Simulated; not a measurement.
# Mn2Cl4, r2SCAN +U: a self-consistent calculation at fixed positions

Program: an electronic-structure code (development build), plane waves with its own PAW datasets. The cell is a known structure type with other elements put in, at an estimated volume. It was generated, and needn't be a real material.

## Input

Lengths are in Å, energies in eV and positions fractional. Keys for the starting density, mixing and convergence are left out.

```yaml
crystal:
  lattice:
    - [5.96131788, 0.0, 0.0]
    - [0.0, 5.96131788, 0.0]
    - [0.0, 0.0, 3.91868231]
  atoms:
    - { symbol: Mn, position: [0.0, 0.0, 0.0], spin: 5.0 }
    - { symbol: Mn, position: [0.5, 0.5, 0.5], spin: -5.0 }
    - { symbol: Cl, position: [0.304, 0.304, 0.0] }
    - { symbol: Cl, position: [0.696, 0.696, 0.0] }
    - { symbol: Cl, position: [0.804, 0.196, 0.5] }
    - { symbol: Cl, position: [0.196, 0.804, 0.5] }
kpoints:
  mp_grid: { grid: [3, 3, 5], shift: [0.5, 0.5, 0.5] }
magnetization:
  spin_polarized: true
scf:
  occupations: { method: fermi_dirac, width: 0.0202 }
hamiltonian:
  pseudopotentials: { kind: paw }
  xc: r2scan
  hubbard:
    projectors: all-electron-ortho-atomic
    sites: [{ species: Mn, l: d, u_eff: 2.36 }]
basis:
  ecutwfc: 500
```

## Result

- Free energy: -12151.0428 eV per cell, -2025.1738 eV per atom (its zero depends on the PAW datasets)
- Energy extrapolated to zero smearing: -12151.0428 eV per cell
- Valence electrons: 58
- k-points at the start of the run: 12
- Spin: collinear
- Total spin moment of the cell: about 0.0 μB

Electrons near each atom are the smooth valence density's integral over a sphere (radii in Å: Mn 1.40, Cl 1.28). The spheres may overlap, only waves up to 11 Å⁻¹ are summed, and the values aren't ionic charges. The spin moments are the program's own, from other spheres that don't overlap.

| Atom | Electrons | Spin moment, μB |
|---|---|---|
| Mn 1 | 13.73 | 4.53 |
| Mn 2 | 13.73 | -4.53 |
| Cl 3 | 6.28 | -0.02 |
| Cl 4 | 6.28 | -0.02 |
| Cl 5 | 6.28 | 0.02 |
| Cl 6 | 6.28 | 0.02 |

Long-wave Fourier components of the smooth valence density, as its integral over the cell times exp(-iG·r), in electrons:

| h k l | d, Å | Re | Im |
|---|---|---|---|
| 1 1 0 | 4.215 | 26.0 | 0.00 |
| 1 -1 0 | 4.215 | 26.0 | 0.00 |
| 0 1 1 | 3.275 | 16.2 | 0.00 |
| 0 1 -1 | 3.275 | 16.2 | 0.00 |
| 1 0 1 | 3.275 | 16.2 | 0.00 |
| 1 0 -1 | 3.275 | 16.2 | 0.00 |
| 0 2 0 | 2.981 | 9.70 | 0.00 |
| 2 0 0 | 2.981 | 9.70 | 0.00 |
| 1 1 1 | 2.870 | -11.8 | 0.00 |
| 1 1 -1 | 2.870 | -11.8 | 0.00 |
| 1 -1 1 | 2.870 | 11.8 | 0.00 |
| 1 -1 -1 | 2.870 | 11.8 | 0.00 |
| 1 2 0 | 2.666 | 6.92 | 0.00 |
| 1 -2 0 | 2.666 | -6.92 | 0.00 |

This state isn't known to be the ground state.
